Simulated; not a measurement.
# Se3Pr2, PBE: a self-consistent calculation at fixed positions

Program: an electronic-structure code (development build), plane waves with its own PAW datasets. The system is an isolated atom, molecule or cluster in a periodic box.

## Input

Lengths are in Å, energies in eV and positions fractional. Keys for the starting density, mixing and convergence are left out.

```yaml
crystal:
  lattice:
    - [14.042485, 0.0, 0.0]
    - [0.0, 14.042485, 0.0]
    - [0.0, 0.0, 14.042485]
  atoms:
    - { symbol: Se, position: [0.5, 0.5, 0.5] }
    - { symbol: Pr, position: [0.5, 0.570652551, 0.703838467], spin: 2 }
    - { symbol: Se, position: [0.342695534, 0.42826312, 0.743896802] }
    - { symbol: Pr, position: [0.5, 0.570652551, 0.296161533], spin: 2 }
    - { symbol: Se, position: [0.342695534, 0.42826312, 0.256103198] }
kpoints:
  mp_grid: { grid: [1, 1, 1], shift: [0.0, 0.0, 0.0] }
magnetization:
  spin_polarized: true
scf:
  occupations: { method: cold, width: 0.0682 }
hamiltonian:
  pseudopotentials: { kind: paw }
  xc: pbe
basis:
  ecutwfc: 420
```

## Result

- Free energy: -30274.7763 eV per cell, -6054.9553 eV per atom (its zero depends on the PAW datasets)
- Energy extrapolated to zero smearing: -30274.7825 eV per cell
- Valence electrons: 74
- k-points at the start of the run: 1
- Spin: collinear
- Total spin moment of the cell: about 4.0 μB

Electrons near each atom are the smooth valence density's integral over a sphere (radii in Å: Se 1.40, Pr 1.40). The spheres may overlap, only waves up to 11 Å⁻¹ are summed, and the values aren't ionic charges. The spin moments are the program's own, from other spheres that don't overlap.

| Atom | Electrons | Spin moment, μB |
|---|---|---|
| Se 1 | 14.86 | -0.14 |
| Pr 2 | 10.42 | 2.53 |
| Se 3 | 14.72 | -0.44 |
| Pr 4 | 10.42 | 2.53 |
| Se 5 | 14.72 | -0.44 |

Long-wave Fourier components of the smooth valence density, as its integral over the cell times exp(-iG·r), in electrons:

| h k l | d, Å | Re | Im |
|---|---|---|---|
| 0 0 1 | 14.043 | -24.2 | 0.00 |
| 0 1 0 | 14.043 | -66.5 | -4.02 |
| 1 0 0 | 14.043 | -57.4 | -27.0 |
| 0 1 1 | 9.930 | 22.8 | -2.37 |
| 0 1 -1 | 9.930 | 22.8 | -2.37 |
| 1 0 1 | 9.930 | 23.0 | 0.89 |
| 1 0 -1 | 9.930 | 23.0 | 0.89 |
| 1 1 0 | 9.930 | 40.5 | 21.8 |
| 1 -1 0 | 9.930 | 63.3 | 25.8 |
| 1 1 1 | 8.107 | -21.3 | 1.69 |
| 1 1 -1 | 8.107 | -21.3 | 1.69 |
| 1 -1 1 | 8.107 | -22.1 | -3.30 |
| 1 -1 -1 | 8.107 | -22.1 | -3.30 |
| 0 0 2 | 7.021 | -32.1 | 0.00 |

A later search on this cell and these settings reached a state 6.1 meV per atom lower, so the state above isn't the ground state.
